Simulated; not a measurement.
# Tl2Au2P2Se6, a composed functional: a self-consistent calculation at fixed positions

Program: an electronic-structure code (development build), plane waves with its own PAW datasets. The cell is strained, with displaced atoms. It was generated, and needn't be a real material.

## Input

Lengths are in Å, energies in eV and positions fractional. Keys for the starting density, mixing and convergence are left out.

```yaml
crystal:
  lattice:
    - [6.329098, 3.716411, 0.038031]
    - [6.204075, -3.502909, 0.05313]
    - [-2.099123, -3.628285, -7.029339]
  atoms:
    - { symbol: Tl, position: [0.071375, 0.281398, 0.784166] }
    - { symbol: Tl, position: [0.942464, 0.744781, 0.218048] }
    - { symbol: Au, position: [0.238618, 0.758898, 0.027836] }
    - { symbol: Au, position: [0.739025, 0.249637, 0.993762] }
    - { symbol: P, position: [0.369369, 0.027267, 0.354683] }
    - { symbol: P, position: [0.633696, 0.956119, 0.661295] }
    - { symbol: Se, position: [0.396311, 0.248, 0.162726] }
    - { symbol: Se, position: [0.579103, 0.748563, 0.814969] }
    - { symbol: Se, position: [0.026892, 0.794002, 0.712665] }
    - { symbol: Se, position: [0.533065, 0.668794, 0.344619] }
    - { symbol: Se, position: [0.014937, 0.196581, 0.322146] }
    - { symbol: Se, position: [0.511015, 0.316775, 0.697768] }
kpoints:
  mp_grid: { grid: [4, 3, 3], shift: [0.0, 0.0, 0.5] }
magnetization:
  spin_polarized: false
scf:
  occupations: { method: fermi_dirac }
  lower_state_search: "off"
hamiltonian:
  pseudopotentials: { kind: paw }
  xc:
    exchange: { pbe: { weight: 1.0, kappa: 1.11, mu: 0.1703 } }
    correlation: { pbe: { weight: 1.0, beta: 0.0871 } }
basis:
  ecutwfc: 420
```

## Result

- Free energy: -82968.8270 eV per cell, -6914.0689 eV per atom (its zero depends on the PAW datasets)
- Energy extrapolated to zero smearing: -82968.8225 eV per cell
- Valence electrons: 170
- k-points at the start of the run: 19
- Spin: not polarised

Electrons near each atom are the smooth valence density's integral over a sphere (radii in Å: Tl 1.40, Au 1.40, P 1.39, Se 1.40). The spheres may overlap, only waves up to 11 Å⁻¹ are summed, and the values aren't ionic charges.

| Atom | Electrons |
|---|---|
| Tl 1 | 11.17 |
| Tl 2 | 11.13 |
| Au 3 | 18.05 |
| Au 4 | 18.17 |
| P 5 | 4.98 |
| P 6 | 4.79 |
| Se 7 | 14.91 |
| Se 8 | 14.96 |
| Se 9 | 15.19 |
| Se 10 | 15.21 |
| Se 11 | 15.23 |
| Se 12 | 15.47 |

Long-wave Fourier components of the smooth valence density, as its integral over the cell times exp(-iG·r), in electrons:

| h k l | d, Å | Re | Im |
|---|---|---|---|
| 0 0 1 | 7.022 | 24.9 | 1.68 |
| 1 0 -1 | 6.071 | 9.89 | 1.10 |
| 1 1 0 | 6.004 | 21.4 | -0.86 |
| 0 1 0 | 5.921 | 1.66 | 0.19 |
| 1 0 0 | 5.447 | -8.98 | -2.44 |
| 1 1 -1 | 5.384 | 30.8 | 6.92 |
| 0 1 1 | 5.310 | -5.89 | -4.37 |
| 1 0 -2 | 4.045 | 6.99 | 0.52 |
| 1 1 1 | 4.031 | 4.39 | 10.6 |
| 0 1 -1 | 4.011 | 5.64 | -0.20 |
| 2 1 -1 | 3.669 | 5.80 | 3.24 |
| 1 -1 -1 | 3.608 | -29.6 | -1.31 |
| 1 2 0 | 3.562 | 1.44 | 4.87 |
| 1 0 1 | 3.517 | -10.5 | -4.87 |

This state isn't known to be the ground state.
